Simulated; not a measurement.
# Ba2FeMoO6, r2SCAN: a self-consistent calculation at fixed positions

Program: an electronic-structure code (development build), plane waves with its own PAW datasets. The cell is strained, with displaced atoms. It was generated, and needn't be a real material.

## Input

Lengths are in Å, energies in eV and positions fractional. Keys for the starting density, mixing and convergence are left out.

```yaml
crystal:
  lattice:
    - [0.004436, 4.030511, 4.03253]
    - [4.057094, -0.005472, 4.042438]
    - [4.060001, 4.043326, -0.008379]
  atoms:
    - { symbol: Ba, position: [0.241698, 0.250488, 0.247309] }
    - { symbol: Ba, position: [0.787742, 0.723787, 0.728022] }
    - { symbol: Fe, position: [0.521115, 0.504278, 0.490935] }
    - { symbol: Mo, position: [0.980474, 0.009911, 0.027323] }
    - { symbol: O, position: [0.748159, 0.235284, 0.229948] }
    - { symbol: O, position: [0.232067, 0.753375, 0.23408] }
    - { symbol: O, position: [0.240604, 0.756268, 0.755125] }
    - { symbol: O, position: [0.755976, 0.226242, 0.788592] }
    - { symbol: O, position: [0.247235, 0.279203, 0.730297] }
    - { symbol: O, position: [0.728659, 0.767171, 0.241252] }
kpoints:
  mp_grid: { grid: [4, 4, 4], shift: [0.5, 0.0, 0.0] }
magnetization:
  spin_polarized: false
scf:
  occupations: { method: fermi_dirac }
  lower_state_search: "off"
hamiltonian:
  pseudopotentials: { kind: paw }
  xc: r2scan
basis:
  ecutwfc: 500
```

## Result

- Free energy: -24801.1330 eV per cell, -2480.1133 eV per atom (its zero depends on the PAW datasets)
- Energy extrapolated to zero smearing: -24801.1263 eV per cell
- Valence electrons: 86
- k-points at the start of the run: 32
- Spin: not polarised

Electrons near each atom are the smooth valence density's integral over a sphere (radii in Å: Ba 1.40, Fe 1.40, Mo 1.40, O 0.95). The spheres may overlap, only waves up to 11 Å⁻¹ are summed, and the values aren't ionic charges.

| Atom | Electrons |
|---|---|
| Ba 1 | 7.41 |
| Ba 2 | 7.43 |
| Fe 3 | 15.77 |
| Mo 4 | 13.79 |
| O 5 | 5.85 |
| O 6 | 5.75 |
| O 7 | 5.67 |
| O 8 | 5.76 |
| O 9 | 5.68 |
| O 10 | 5.75 |

Long-wave Fourier components of the smooth valence density, as its integral over the cell times exp(-iG·r), in electrons:

| h k l | d, Å | Re | Im |
|---|---|---|---|
| 0 0 1 | 4.681 | -1.76 | -2.51 |
| 0 1 0 | 4.677 | -3.02 | -0.14 |
| 1 1 1 | 4.668 | -0.83 | 0.53 |
| 1 0 0 | 4.661 | -0.98 | 2.75 |
| 0 1 1 | 4.056 | 22.3 | -4.92 |
| 1 1 0 | 4.042 | 22.0 | 1.07 |
| 1 0 1 | 4.040 | 22.4 | 1.61 |
| 1 1 2 | 2.865 | 16.0 | -1.66 |
| 0 1 -1 | 2.864 | 16.2 | 0.60 |
| 1 2 1 | 2.864 | 15.6 | -1.01 |
| 1 0 -1 | 2.862 | 14.8 | 0.16 |
| 1 -1 0 | 2.860 | 15.1 | 1.18 |
| 2 1 1 | 2.851 | 15.4 | -2.81 |
| 0 1 2 | 2.446 | -3.70 | -3.47 |

This state isn't known to be the ground state.
